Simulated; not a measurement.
# Ca2Sn2O6, r2SCAN: a self-consistent calculation at fixed positions

Program: an electronic-structure code (development build), plane waves with its own PAW datasets. The cell is strained, with displaced atoms. It was generated, and needn't be a real material.

## Input

Lengths are in Å, energies in eV and positions fractional. Keys for the starting density, mixing and convergence are left out.

```yaml
crystal:
  lattice:
    - [2.533945, -1.897317, -4.606862]
    - [-0.056655, 3.08443, -4.568388]
    - [3.454702, 1.791111, 4.609571]
  atoms:
    - { symbol: Ca, position: [0.373206, 0.344041, 0.072688] }
    - { symbol: Ca, position: [0.630634, 0.617038, 0.879171] }
    - { symbol: Sn, position: [0.17419, 0.150666, 0.48848] }
    - { symbol: Sn, position: [0.839979, 0.835583, 0.528562] }
    - { symbol: O, position: [0.554224, 0.983496, 0.758546] }
    - { symbol: O, position: [0.190611, 0.564238, 0.710783] }
    - { symbol: O, position: [0.948586, 0.233292, 0.758423] }
    - { symbol: O, position: [0.443002, 0.076905, 0.300398] }
    - { symbol: O, position: [0.810483, 0.480587, 0.284656] }
    - { symbol: O, position: [0.011163, 0.780371, 0.277156] }
kpoints:
  mp_grid: { grid: [4, 4, 4], shift: [0.0, 0.5, 0.0] }
magnetization:
  spin_polarized: false
scf:
  occupations: { method: gaussian, width: 0.0562 }
  lower_state_search: "off"
hamiltonian:
  pseudopotentials: { kind: paw }
  xc: r2scan
basis:
  ecutwfc: 500
```

## Result

- Free energy: -19139.2351 eV per cell, -1913.9235 eV per atom (its zero depends on the PAW datasets)
- Energy extrapolated to zero smearing: -19139.2351 eV per cell
- Valence electrons: 84
- k-points at the start of the run: 32
- Spin: not polarised

Electrons near each atom are the smooth valence density's integral over a sphere (radii in Å: Ca 1.40, Sn 1.40, O 0.95). The spheres may overlap, only waves up to 11 Å⁻¹ are summed, and the values aren't ionic charges.

| Atom | Electrons |
|---|---|
| Ca 1 | 8.62 |
| Ca 2 | 8.73 |
| Sn 3 | 12.44 |
| Sn 4 | 13.01 |
| O 5 | 5.77 |
| O 6 | 5.82 |
| O 7 | 5.73 |
| O 8 | 5.73 |
| O 9 | 5.82 |
| O 10 | 5.73 |

Long-wave Fourier components of the smooth valence density, as the integral over the cell of the density times exp(-iG·r), in electrons:

| h k l | d, Å | Re | Im |
|---|---|---|---|
| 0 0 1 | 5.050 | -13.7 | 3.36 |
| 1 0 0 | 4.634 | 4.66 | 0.92 |
| 1 1 -1 | 4.593 | 4.66 | -2.80 |
| 0 1 0 | 4.564 | 3.31 | -1.28 |
| 1 0 -1 | 4.113 | -14.0 | 1.75 |
| 0 1 -1 | 4.088 | -14.0 | -2.29 |
| 1 1 0 | 4.008 | -18.1 | 2.20 |
| 1 1 -2 | 3.002 | -17.8 | 2.56 |
| 1 0 1 | 2.982 | -17.2 | -0.21 |
| 0 1 1 | 2.954 | -15.7 | -2.75 |
| 1 -1 0 | 2.807 | 13.2 | -4.89 |
| 2 1 -1 | 2.794 | 16.1 | -3.27 |
| 1 2 -1 | 2.756 | 13.2 | 4.31 |
| 0 1 -2 | 2.581 | 7.05 | -2.66 |

This state isn't known to be the ground state.
